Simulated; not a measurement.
# N6Mg6B2, r2SCAN: a self-consistent calculation at fixed positions

Program: an electronic-structure code (development build), plane waves with its own PAW datasets. The cell is strained, with displaced atoms. It was generated, and needn't be a real material.

## Input

Lengths are in Å, energies in eV and positions fractional. Keys for the starting density, mixing and convergence are left out.

```yaml
crystal:
  lattice:
    - [1.764898, 3.062843, 0.001192]
    - [-1.771736, 3.066796, -0.003134]
    - [0.019572, -0.005072, 15.982095]
  atoms:
    - { symbol: "N", position: [0.338847, 0.336654, 0.252708] }
    - { symbol: "N", position: [0.664856, 0.676251, 0.750413] }
    - { symbol: "N", position: [0.010055, 0.989889, 0.085787] }
    - { symbol: "N", position: [0.003369, 0.013534, 0.584198] }
    - { symbol: "N", position: [0.000384, 0.029091, 0.418854] }
    - { symbol: "N", position: [0.006423, 0.00856, 0.918211] }
    - { symbol: Mg, position: [0.323404, 0.355741, 0.12185] }
    - { symbol: Mg, position: [0.678667, 0.647028, 0.625753] }
    - { symbol: Mg, position: [0.33882, 0.322998, 0.3747] }
    - { symbol: Mg, position: [0.664813, 0.675579, 0.878987] }
    - { symbol: Mg, position: [0.028914, 0.000405, 0.251277] }
    - { symbol: Mg, position: [0.991538, 0.995223, 0.747721] }
    - { symbol: B, position: [0.014231, 0.999109, 0.996826] }
    - { symbol: B, position: [0.99545, 0.003286, 0.501724] }
kpoints:
  mp_grid: { grid: [6, 6, 2], shift: [0.5, 0.0, 0.0] }
magnetization:
  spin_polarized: false
scf:
  occupations: { method: fermi_dirac }
  lower_state_search: "off"
hamiltonian:
  pseudopotentials: { kind: paw }
  xc: r2scan
basis:
  ecutwfc: 500
```

## Result

- Free energy: -14194.3021 eV per cell, -1013.8787 eV per atom (its zero depends on the PAW datasets)
- Energy extrapolated to zero smearing: -14194.3021 eV per cell
- Valence electrons: 96
- k-points at the start of the run: 36
- Spin: not polarised

Electrons near each atom are the smooth valence density's integral over a sphere (radii in Å: N 1.02, Mg 1.40, B 1.15). The spheres may overlap, only waves up to 11 Å⁻¹ are summed, and the values aren't ionic charges.

| Atom | Electrons |
|---|---|
| N 1 | 5.01 |
| N 2 | 5.00 |
| N 3 | 5.12 |
| N 4 | 5.24 |
| N 5 | 5.21 |
| N 6 | 5.32 |
| Mg 7 | 9.46 |
| Mg 8 | 9.52 |
| Mg 9 | 9.55 |
| Mg 10 | 9.42 |
| Mg 11 | 9.58 |
| Mg 12 | 9.58 |
| B 13 | 4.45 |
| B 14 | 4.50 |

Long-wave Fourier components of the smooth valence density, as the integral over the cell of the density times exp(-iG·r), in electrons:

| h k l | d, Å | Re | Im |
|---|---|---|---|
| 0 0 1 | 15.982 | 0.01 | 0.02 |
| 0 0 2 | 7.991 | -13.0 | -0.12 |
| 0 0 3 | 5.327 | 1.54 | 0.19 |
| 0 0 4 | 3.995 | -11.9 | 0.51 |
| 0 0 5 | 3.196 | -2.46 | 0.36 |
| 0 1 0 | 3.066 | 12.6 | -0.58 |
| 1 1 0 | 3.065 | 13.5 | -1.89 |
| 1 0 0 | 3.060 | 13.7 | -1.29 |
| 0 1 -1 | 3.013 | 23.1 | 1.70 |
| 1 1 -1 | 3.010 | -22.0 | 1.28 |
| 0 1 1 | 3.010 | -23.8 | 2.41 |
| 1 1 1 | 3.010 | 21.7 | 0.57 |
| 1 0 1 | 3.007 | -25.6 | -0.35 |
| 1 0 -1 | 3.005 | 25.1 | -1.14 |

This state isn't known to be the ground state.
